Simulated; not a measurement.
# Bi2O9SrTa2, r2SCAN: a self-consistent calculation at fixed positions

Program: an electronic-structure code (development build), plane waves with its own PAW datasets. The cell is strained, with displaced atoms. It was generated, and needn't be a real material. It carries a charge of -1 e.

## Input

Lengths are in Å, energies in eV and positions fractional. Keys for the starting density, mixing and convergence are left out.

```yaml
crystal:
  lattice:
    - [-1.94918883, 1.94830351, 12.54772587]
    - [2.04876875, -1.97661516, 12.56770161]
    - [1.95927311, 1.98669943, -12.55214794]
  atoms:
    - { symbol: Bi, position: [0.19921174, 0.19578284, 0.99169028] }
    - { symbol: Bi, position: [0.78196995, 0.8125034, 0.99128231] }
    - { symbol: O, position: [0.536432, 0.5214874, 0.04012745] }
    - { symbol: O, position: [0.36762726, 0.36498874, 0.03063709] }
    - { symbol: O, position: [0.62092674, 0.66917337, 0.99871851] }
    - { symbol: Sr, position: [0.99904084, 0.010431, 0.00926744] }
    - { symbol: O, position: [0.74501566, 0.22051153, 0.46368982] }
    - { symbol: O, position: [0.24622667, 0.73638322, 0.48409381] }
    - { symbol: O, position: [0.56347783, 0.06134158, 0.47384187] }
    - { symbol: O, position: [0.07092071, 0.53152415, 0.45473157] }
    - { symbol: O, position: [0.39223713, 0.91443369, 0.45173648] }
    - { symbol: O, position: [0.9065209, 0.41604084, 0.46715202] }
    - { symbol: Ta, position: [0.40818796, 0.42189361, 0.00810463] }
    - { symbol: Ta, position: [0.60457695, 0.570095, 0.00541352] }
kpoints:
  mp_grid: { grid: [5, 5, 6], shift: [0.5, 0.0, 0.0] }
magnetization:
  spin_polarized: false
scf:
  occupations: { method: fermi_dirac, width: 0.1033 }
  lower_state_search: "off"
hamiltonian:
  pseudopotentials: { kind: paw }
  xc: r2scan
total_charge: -1
basis:
  ecutwfc: 500
```

## Result

- Free energy: -53376.6286 eV per cell, -3812.6163 eV per atom (its zero depends on the PAW datasets)
- Energy extrapolated to zero smearing: -53376.5776 eV per cell
- Valence electrons: 121
- k-points at the start of the run: 76
- Spin: not polarised

Electrons near each atom are the smooth valence density's integral over a sphere (radii in Å: Bi 1.40, O 0.95, Sr 1.40, Ta 1.40). The spheres may overlap, only waves up to 11 Å⁻¹ are summed, and the values aren't ionic charges.

| Atom | Electrons |
|---|---|
| Bi 1 | 12.60 |
| Bi 2 | 12.69 |
| O 3 | 5.83 |
| O 4 | 6.25 |
| O 5 | 6.16 |
| Sr 6 | 8.07 |
| O 7 | 5.67 |
| O 8 | 5.66 |
| O 9 | 5.83 |
| O 10 | 5.87 |
| O 11 | 5.80 |
| O 12 | 5.83 |
| Ta 13 | 13.19 |
| Ta 14 | 13.42 |

Long-wave Fourier components of the smooth valence density, as the integral over the cell of the density times exp(-iG·r), in electrons:

| h k l | d, Å | Re | Im |
|---|---|---|---|
| 1 1 -1 | 12.557 | 2.93 | -0.24 |
| 2 2 -2 | 6.279 | 4.58 | -2.64 |
| 3 3 -3 | 4.186 | -21.7 | -2.17 |
| 0 1 0 | 3.963 | -12.7 | -0.30 |
| 1 0 -1 | 3.953 | -14.0 | 0.29 |
| 0 1 -1 | 3.889 | -11.6 | -1.29 |
| 1 0 0 | 3.886 | -14.5 | 1.33 |
| 1 2 -1 | 3.626 | -7.10 | 0.33 |
| 2 1 -2 | 3.604 | -0.98 | 2.35 |
| 1 2 -2 | 3.564 | -5.40 | 1.69 |
| 2 1 -1 | 3.558 | -2.31 | 1.63 |
| 2 3 -2 | 3.145 | 28.5 | 1.75 |
| 4 4 -4 | 3.139 | -11.2 | -0.33 |
| 3 2 -3 | 3.121 | 29.9 | 1.11 |

This state isn't known to be the ground state.
